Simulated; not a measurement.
# PbLi3, PBE: a self-consistent calculation at fixed positions

Program: an electronic-structure code (development build), plane waves with its own PAW datasets. The cell is strained, with displaced atoms. It was generated, and needn't be a real material.

## Input

Lengths are in Å, energies in eV and positions fractional. Keys for the starting density, mixing and convergence are left out.

```yaml
crystal:
  lattice:
    - [0.06806, 3.354928, 3.1019]
    - [3.176022, 0.094028, 3.075932]
    - [3.332158, 3.485096, -0.062108]
  atoms:
    - { symbol: Pb, position: [0.032924, 0.002723, 0.989442] }
    - { symbol: Li, position: [0.535675, 0.483762, 0.467816] }
    - { symbol: Li, position: [0.265033, 0.256981, 0.231299] }
    - { symbol: Li, position: [0.752625, 0.806838, 0.671102] }
kpoints:
  mp_grid: { grid: [5, 5, 5], shift: [0.0, 0.5, 0.5] }
magnetization:
  spin_polarized: false
scf:
  occupations: { method: fermi_dirac }
  lower_state_search: "off"
hamiltonian:
  pseudopotentials: { kind: paw }
  xc: pbe
basis:
  ecutwfc: 420
```

## Result

- Free energy: -12521.5007 eV per cell, -3130.3752 eV per atom (its zero depends on the PAW datasets)
- Energy extrapolated to zero smearing: -12521.4794 eV per cell
- Valence electrons: 23
- k-points at the start of the run: 63
- Spin: not polarised

Electrons near each atom are the smooth valence density's integral over a sphere (radii in Å: Pb 1.40, Li 1.40). The spheres may overlap, only waves up to 11 Å⁻¹ are summed, and the values aren't ionic charges.

| Atom | Electrons |
|---|---|
| Pb 1 | 12.18 |
| Li 2 | 2.63 |
| Li 3 | 2.83 |
| Li 4 | 2.87 |

Long-wave Fourier components of the smooth valence density, as its integral over the cell times exp(-iG·r), in electrons:

| h k l | d, Å | Re | Im |
|---|---|---|---|
| 0 0 1 | 3.863 | 6.54 | -0.05 |
| 1 1 1 | 3.762 | 7.35 | -1.60 |
| 1 0 0 | 3.671 | 6.67 | -1.39 |
| 0 1 0 | 3.628 | 7.58 | -0.49 |
| 1 0 1 | 3.367 | 6.51 | -2.18 |
| 0 1 1 | 3.214 | 6.01 | 0.57 |
| 1 1 0 | 3.119 | 5.78 | -0.99 |
| 1 1 2 | 2.408 | 10.1 | 1.04 |
| 0 1 -1 | 2.299 | 9.45 | -2.04 |
| 2 1 1 | 2.277 | 9.58 | -2.10 |
| 1 0 -1 | 2.269 | 9.30 | -3.14 |
| 1 -1 0 | 2.250 | 9.57 | -1.03 |
| 1 2 1 | 2.208 | 9.53 | -1.05 |
| 1 0 2 | 2.057 | 3.93 | 0.03 |

This state isn't known to be the ground state.
